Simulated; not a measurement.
# P4Ge8, a composed functional: a self-consistent calculation at fixed positions

Program: an electronic-structure code (development build), plane waves with its own PAW datasets. The cell is a known structure type with other elements put in, at an estimated volume. It was generated, and needn't be a real material.

## Input

Lengths are in Å, energies in eV and positions fractional. Keys for the starting density, mixing and convergence are left out.

```yaml
crystal:
  lattice:
    - [7.322561, 0.0, 0.0]
    - [0.0, 6.267076, 0.0]
    - [0.0, 0.0, 4.097704]
  atoms:
    - { symbol: P, position: [0.1135, 0.2455, 0.25] }
    - { symbol: P, position: [0.8865, 0.7545, 0.75] }
    - { symbol: P, position: [0.6135, 0.2545, 0.75] }
    - { symbol: P, position: [0.3865, 0.7455, 0.25] }
    - { symbol: Ge, position: [0.0736, 0.8585, 0.25] }
    - { symbol: Ge, position: [0.9264, 0.1415, 0.75] }
    - { symbol: Ge, position: [0.5736, 0.6415, 0.75] }
    - { symbol: Ge, position: [0.4264, 0.3585, 0.25] }
    - { symbol: Ge, position: [0.8414, 0.478, 0.25] }
    - { symbol: Ge, position: [0.1586, 0.522, 0.75] }
    - { symbol: Ge, position: [0.3414, 0.022, 0.75] }
    - { symbol: Ge, position: [0.6586, 0.978, 0.25] }
kpoints:
  mp_grid: { grid: [3, 3, 5], shift: [0.5, 0.0, 0.5] }
magnetization:
  spin_polarized: false
scf:
  occupations: { method: fermi_dirac }
  lower_state_search: "off"
hamiltonian:
  pseudopotentials: { kind: paw }
  xc: { exchange: { pbe: 0.23, rpw86: 0.77 }, correlation: pbe }
basis:
  ecutwfc: 420
```

## Result

- Free energy: -37607.3017 eV per cell, -3133.9418 eV per atom (its zero depends on the PAW datasets)
- Energy extrapolated to zero smearing: -37607.2122 eV per cell
- Valence electrons: 132
- k-points at the start of the run: 12
- Spin: not polarised

Electrons near each atom are the smooth valence density's integral over a sphere (radii in Å: P 1.39, Ge 1.40). The spheres may overlap, only waves up to 11 Å⁻¹ are summed, and the values aren't ionic charges.

| Atom | Electrons |
|---|---|
| P 1 | 4.80 |
| P 2 | 4.80 |
| P 3 | 4.80 |
| P 4 | 4.80 |
| Ge 5 | 13.09 |
| Ge 6 | 13.09 |
| Ge 7 | 13.09 |
| Ge 8 | 13.09 |
| Ge 9 | 12.89 |
| Ge 10 | 12.89 |
| Ge 11 | 12.89 |
| Ge 12 | 12.89 |

Long-wave Fourier components of the smooth valence density, as its integral over the cell times exp(-iG·r), in electrons:

| h k l | d, Å | Re | Im |
|---|---|---|---|
| 1 1 0 | 4.761 | 1.50 | 0.00 |
| 1 -1 0 | 4.761 | 1.50 | 0.00 |
| 2 0 0 | 3.661 | 9.64 | 0.00 |
| 1 0 1 | 3.576 | 10.2 | 0.00 |
| 1 0 -1 | 3.576 | -10.2 | 0.00 |
| 2 1 0 | 3.161 | 21.8 | 0.00 |
| 2 -1 0 | 3.161 | -21.8 | 0.00 |
| 0 2 0 | 3.134 | 22.1 | 0.00 |
| 1 1 1 | 3.106 | 18.6 | 0.00 |
| 1 1 -1 | 3.106 | -18.6 | 0.00 |
| 1 -1 1 | 3.106 | -18.6 | 0.00 |
| 1 -1 -1 | 3.106 | 18.6 | 0.00 |
| 1 2 0 | 2.881 | 7.57 | 0.00 |
| 1 -2 0 | 2.881 | -7.57 | 0.00 |

This state isn't known to be the ground state.
